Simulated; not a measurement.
# Ce4Pd4Pb2, PBE: a self-consistent calculation at fixed positions

Program: an electronic-structure code (development build), plane waves with its own PAW datasets. The cell matches entry 1532871 of the Crystallography Open Database, at 0.983 times its volume per atom.

## Input

Lengths are in Å, energies in eV and positions fractional. Keys for the starting density, mixing and convergence are left out.

```yaml
crystal:
  lattice:
    - [7.867102, 0.0, 0.0]
    - [0.0, 7.867102, 0.0]
    - [0.0, 0.0, 3.845147]
  atoms:
    - { symbol: Ce, position: [0.1773, 0.6773, 0.5] }
    - { symbol: Ce, position: [0.3227, 0.1773, 0.5] }
    - { symbol: Ce, position: [0.8227, 0.3227, 0.5] }
    - { symbol: Ce, position: [0.6773, 0.8227, 0.5] }
    - { symbol: Pd, position: [0.376, 0.876, 0.0] }
    - { symbol: Pd, position: [0.124, 0.376, 0.0] }
    - { symbol: Pd, position: [0.624, 0.124, 0.0] }
    - { symbol: Pd, position: [0.876, 0.624, 0.0] }
    - { symbol: Pb, position: [0.0, 0.0, 0.0] }
    - { symbol: Pb, position: [0.5, 0.5, 0.0] }
kpoints:
  mp_grid: { grid: [3, 3, 5], shift: [0.0, 0.0, 0.5] }
magnetization:
  spin_polarized: false
scf:
  occupations: { method: fermi_dirac }
  lower_state_search: "off"
hamiltonian:
  pseudopotentials: { kind: paw }
  xc: pbe
basis:
  ecutwfc: 420
```

## Result

- Free energy: -78014.2048 eV per cell, -7801.4205 eV per atom (its zero depends on the PAW datasets)
- Energy extrapolated to zero smearing: -78013.7887 eV per cell
- Valence electrons: 148
- k-points at the start of the run: 9
- Spin: not polarised

Electrons near each atom are the smooth valence density's integral over a sphere (radii in Å: Ce 1.40, Pd 1.40, Pb 1.40). The spheres may overlap, only waves up to 11 Å⁻¹ are summed, and the values aren't ionic charges.

| Atom | Electrons |
|---|---|
| Ce 1 | 9.35 |
| Ce 2 | 9.35 |
| Ce 3 | 9.35 |
| Ce 4 | 9.35 |
| Pd 5 | 17.36 |
| Pd 6 | 17.36 |
| Pd 7 | 17.36 |
| Pd 8 | 17.36 |
| Pb 9 | 12.10 |
| Pb 10 | 12.10 |

Long-wave Fourier components of the smooth valence density, as its integral over the cell times exp(-iG·r), in electrons:

| h k l | d, Å | Re | Im |
|---|---|---|---|
| 1 1 0 | 5.563 | -15.9 | 0.00 |
| 1 -1 0 | 5.563 | -15.9 | 0.00 |
| 0 2 0 | 3.934 | 3.52 | 0.00 |
| 2 0 0 | 3.934 | 3.52 | 0.00 |
| 0 0 1 | 3.845 | 47.8 | 0.00 |
| 1 2 0 | 3.518 | 20.2 | 0.00 |
| 1 -2 0 | 3.518 | -20.2 | 0.00 |
| 2 1 0 | 3.518 | -20.2 | 0.00 |
| 2 -1 0 | 3.518 | 20.2 | 0.00 |
| 1 1 1 | 3.163 | -4.89 | 0.00 |
| 1 1 -1 | 3.163 | -4.89 | 0.00 |
| 1 -1 1 | 3.163 | -4.89 | 0.00 |
| 1 -1 -1 | 3.163 | -4.89 | 0.00 |
| 2 2 0 | 2.781 | 19.7 | 0.00 |

This state isn't known to be the ground state.
